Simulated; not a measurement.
# Pd2H2, PBE: a self-consistent calculation at fixed positions

Program: an electronic-structure code (development build), plane waves with its own PAW datasets. The cell is strained, with displaced atoms. It was generated, and needn't be a real material.

## Input

Lengths are in Å, energies in eV and positions fractional. Keys for the starting density, mixing and convergence are left out.

```yaml
crystal:
  lattice:
    - [-4.040241, 2.03067, 2.088748]
    - [2.006752, 0.038451, 2.02356]
    - [2.002704, 1.953339, 0.042499]
  atoms:
    - { symbol: Pd, position: [0.999346, 0.002745, 0.010093] }
    - { symbol: Pd, position: [0.466029, 0.362478, 0.493165] }
    - { symbol: H, position: [0.275244, 0.785447, 0.78004] }
    - { symbol: H, position: [0.819728, 0.288704, 0.295285] }
kpoints:
  mp_grid: { grid: [4, 7, 8], shift: [0.5, 0.0, 0.0] }
magnetization:
  spin_polarized: false
scf:
  occupations: { method: fermi_dirac }
  lower_state_search: "off"
hamiltonian:
  pseudopotentials: { kind: paw }
  xc: pbe
basis:
  ecutwfc: 420
```

## Result

- Free energy: -13977.0339 eV per cell, -3494.2585 eV per atom (its zero depends on the PAW datasets)
- Energy extrapolated to zero smearing: -13977.0197 eV per cell
- Valence electrons: 38
- k-points at the start of the run: 112
- Spin: not polarised

Electrons near each atom are the smooth valence density's integral over a sphere (radii in Å: Pd 1.40, H 0.66). The spheres may overlap, only waves up to 11 Å⁻¹ are summed, and the values aren't ionic charges.

| Atom | Electrons |
|---|---|
| Pd 1 | 17.70 |
| Pd 2 | 17.70 |
| H 3 | 0.75 |
| H 4 | 0.67 |

Long-wave Fourier components of the smooth valence density, as the integral over the cell of the density times exp(-iG·r), in electrons:

| h k l | d, Å | Re | Im |
|---|---|---|---|
| 1 0 0 | 4.719 | 0.54 | -3.17 |
| 1 -1 -1 | 2.424 | 2.10 | 6.88 |
| 0 1 0 | 2.402 | 3.32 | -7.36 |
| 2 0 0 | 2.360 | 16.8 | 4.50 |
| 0 0 1 | 2.343 | -0.07 | -0.95 |
| 0 1 1 | 2.335 | 13.8 | 6.94 |
| 1 -1 0 | 2.276 | 14.9 | -5.12 |
| 1 0 -1 | 2.269 | 16.6 | 2.17 |
| 1 1 0 | 2.027 | 11.8 | 6.16 |
| 2 -1 -1 | 2.012 | 14.8 | -2.88 |
| 1 0 1 | 1.961 | 14.8 | 1.01 |
| 1 1 1 | 1.869 | 3.68 | -6.40 |
| 2 0 -1 | 1.838 | 0.30 | -1.92 |
| 2 -1 0 | 1.818 | 0.42 | 2.92 |

This state isn't known to be the ground state.
